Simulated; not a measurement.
# Na2N4P2, PBE0: a self-consistent calculation at fixed positions

Program: an electronic-structure code (development build), plane waves with its own PAW datasets. The cell is strained, with displaced atoms. It was generated, and needn't be a real material.

## Input

Lengths are in Å, energies in eV and positions fractional. Keys for the starting density, mixing and convergence are left out.

```yaml
crystal:
  lattice:
    - [-2.466489, 2.590371, 3.39601]
    - [2.577647, -2.50004, 3.410855]
    - [2.446244, 2.479795, -3.331628]
  atoms:
    - { symbol: Na, position: [0.489233, 0.508487, 0.035346] }
    - { symbol: Na, position: [0.260974, 0.753798, 0.494922] }
    - { symbol: "N", position: [0.365362, 0.229066, 0.341858] }
    - { symbol: "N", position: [0.755322, 0.130541, 0.154318] }
    - { symbol: "N", position: [0.877955, 0.004044, 0.618591] }
    - { symbol: "N", position: [0.993127, 0.604794, 0.875373] }
    - { symbol: P, position: [0.984695, 0.976098, 0.979971] }
    - { symbol: P, position: [0.768857, 0.267234, 0.50918] }
kpoints:
  mp_grid: { grid: [3, 3, 3], shift: [0, 0, 0] }
magnetization:
  spin_polarized: false
scf:
  occupations: { method: fermi_dirac }
hamiltonian:
  pseudopotentials: { kind: paw }
  xc: pbe0
basis:
  ecutwfc: 420
```

## Result

The hybrid ran on the mesh above. Its free energy and density were then corrected to a 5×5×5 mesh, by adding the change that a PBE run showed between the two meshes.

- Free energy: -6025.7587 eV per cell, -753.2198 eV per atom (its zero depends on the PAW datasets)
- Valence electrons: 48
- k-points at the start of the run: 14
- Spin: not polarised

Electrons near each atom are the smooth valence density's integral over a sphere (radii in Å: Na 1.40, N 1.02, P 1.39). The spheres may overlap, only waves up to 11 Å⁻¹ are summed, and the values aren't ionic charges.

| Atom | Electrons |
|---|---|
| Na 1 | 8.45 |
| Na 2 | 8.44 |
| N 3 | 5.24 |
| N 4 | 5.50 |
| N 5 | 5.35 |
| N 6 | 5.46 |
| P 7 | 7.20 |
| P 8 | 8.38 |

Long-wave Fourier components of the smooth valence density, as the integral over the cell of the density times exp(-iG·r), in electrons:

| h k l | d, Å | Re | Im |
|---|---|---|---|
| 1 0 0 | 4.116 | -0.47 | -0.94 |
| 0 1 0 | 4.104 | -0.62 | 0.74 |
| 0 1 -1 | 4.014 | -1.43 | -1.32 |
| 1 0 -1 | 3.979 | -0.42 | -2.46 |
| 1 -1 0 | 3.583 | -0.50 | 1.17 |
| 0 0 1 | 3.552 | -0.26 | -2.59 |
| 1 1 -1 | 3.401 | -1.65 | 2.96 |
| 1 -1 1 | 2.534 | 8.50 | -1.30 |
| 1 -1 -1 | 2.511 | 8.43 | 0.99 |
| 1 1 0 | 2.509 | 13.6 | 7.01 |
| 0 2 -1 | 2.472 | 14.6 | -8.13 |
| 2 0 -1 | 2.461 | 13.6 | -7.43 |
| 1 1 -2 | 2.408 | 12.7 | 9.06 |
| 1 0 1 | 2.165 | -4.28 | 11.6 |

This state isn't known to be the ground state.
